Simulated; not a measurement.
# Ba2Au2SiBSe8, r2SCAN: a self-consistent calculation at fixed positions

Program: an electronic-structure code (development build), plane waves with its own PAW datasets. The cell is a crystal's, with a point defect. It was generated, and needn't be a real material.

## Input

Lengths are in Å, energies in eV and positions fractional. Keys for the starting density, mixing and convergence are left out.

```yaml
crystal:
  lattice:
    - [-10.815647, 0.01347, 0.071745]
    - [-0.014704, -5.362087, 3.146655]
    - [-0.027908, 5.39408, 3.19946]
  atoms:
    - { symbol: Ba, position: [0.994915, 0.983831, 0.996603] }
    - { symbol: Ba, position: [0.498427, 0.001018, 0.990728] }
    - { symbol: Au, position: [0.745155, 0.602253, 0.275095] }
    - { symbol: Au, position: [0.242868, 0.269033, 0.606245] }
    - { symbol: Si, position: [0.742014, 0.290436, 0.718717] }
    - { symbol: B, position: [0.240613, 0.683264, 0.243392] }
    - { symbol: Se, position: [0.42006, 0.920203, 0.467445] }
    - { symbol: Se, position: [0.571147, 0.44746, 0.906206] }
    - { symbol: Se, position: [0.097249, 0.918784, 0.451362] }
    - { symbol: Se, position: [0.91366, 0.483947, 0.931803] }
    - { symbol: Se, position: [0.756968, 0.895299, 0.692556] }
    - { symbol: Se, position: [0.251939, 0.684816, 0.886469] }
    - { symbol: Se, position: [0.752637, 0.185031, 0.287447] }
    - { symbol: Se, position: [0.253769, 0.302479, 0.17875] }
kpoints:
  mp_grid: { grid: [2, 4, 4], shift: [0.0, 0.0, 0.0] }
magnetization:
  spin_polarized: false
scf:
  occupations: { method: fermi_dirac }
  lower_state_search: "off"
hamiltonian:
  pseudopotentials: { kind: paw }
  xc: r2scan
basis:
  ecutwfc: 500
```

## Result

- Free energy: -82885.6796 eV per cell, -5920.4057 eV per atom (its zero depends on the PAW datasets)
- Energy extrapolated to zero smearing: -82885.5403 eV per cell
- Valence electrons: 193
- k-points at the start of the run: 20
- Spin: not polarised

Electrons near each atom are the smooth valence density's integral over a sphere (radii in Å: Ba 1.40, Au 1.40, Si 1.40, B 1.15, Se 1.40). The spheres may overlap, only waves up to 11 Å⁻¹ are summed, and the values aren't ionic charges.

| Atom | Electrons |
|---|---|
| Ba 1 | 7.40 |
| Ba 2 | 7.41 |
| Au 3 | 17.89 |
| Au 4 | 17.89 |
| Si 5 | 3.65 |
| B 6 | 2.48 |
| Se 7 | 14.89 |
| Se 8 | 15.21 |
| Se 9 | 15.12 |
| Se 10 | 15.15 |
| Se 11 | 15.25 |
| Se 12 | 15.18 |
| Se 13 | 15.06 |
| Se 14 | 14.99 |

Long-wave Fourier components of the smooth valence density, as its integral over the cell times exp(-iG·r), in electrons:

| h k l | d, Å | Re | Im |
|---|---|---|---|
| 1 0 0 | 10.815 | -0.99 | -0.65 |
| 0 0 1 | 5.489 | 3.84 | -2.55 |
| 0 1 0 | 5.442 | 1.05 | -3.22 |
| 2 0 0 | 5.407 | -51.8 | 0.48 |
| 0 1 -1 | 5.378 | -31.2 | -0.45 |
| 1 0 1 | 4.920 | 8.48 | 8.42 |
| 1 1 0 | 4.881 | -7.08 | -6.56 |
| 1 0 -1 | 4.870 | -7.43 | 12.3 |
| 1 -1 0 | 4.841 | 7.51 | -12.0 |
| 1 -1 1 | 4.820 | -24.9 | 0.18 |
| 1 1 -1 | 4.811 | 27.3 | 6.74 |
| 2 0 1 | 3.877 | 16.1 | 17.8 |
| 2 1 0 | 3.856 | 12.3 | 11.6 |
| 2 0 -1 | 3.828 | 17.8 | -9.00 |

This state isn't known to be the ground state.
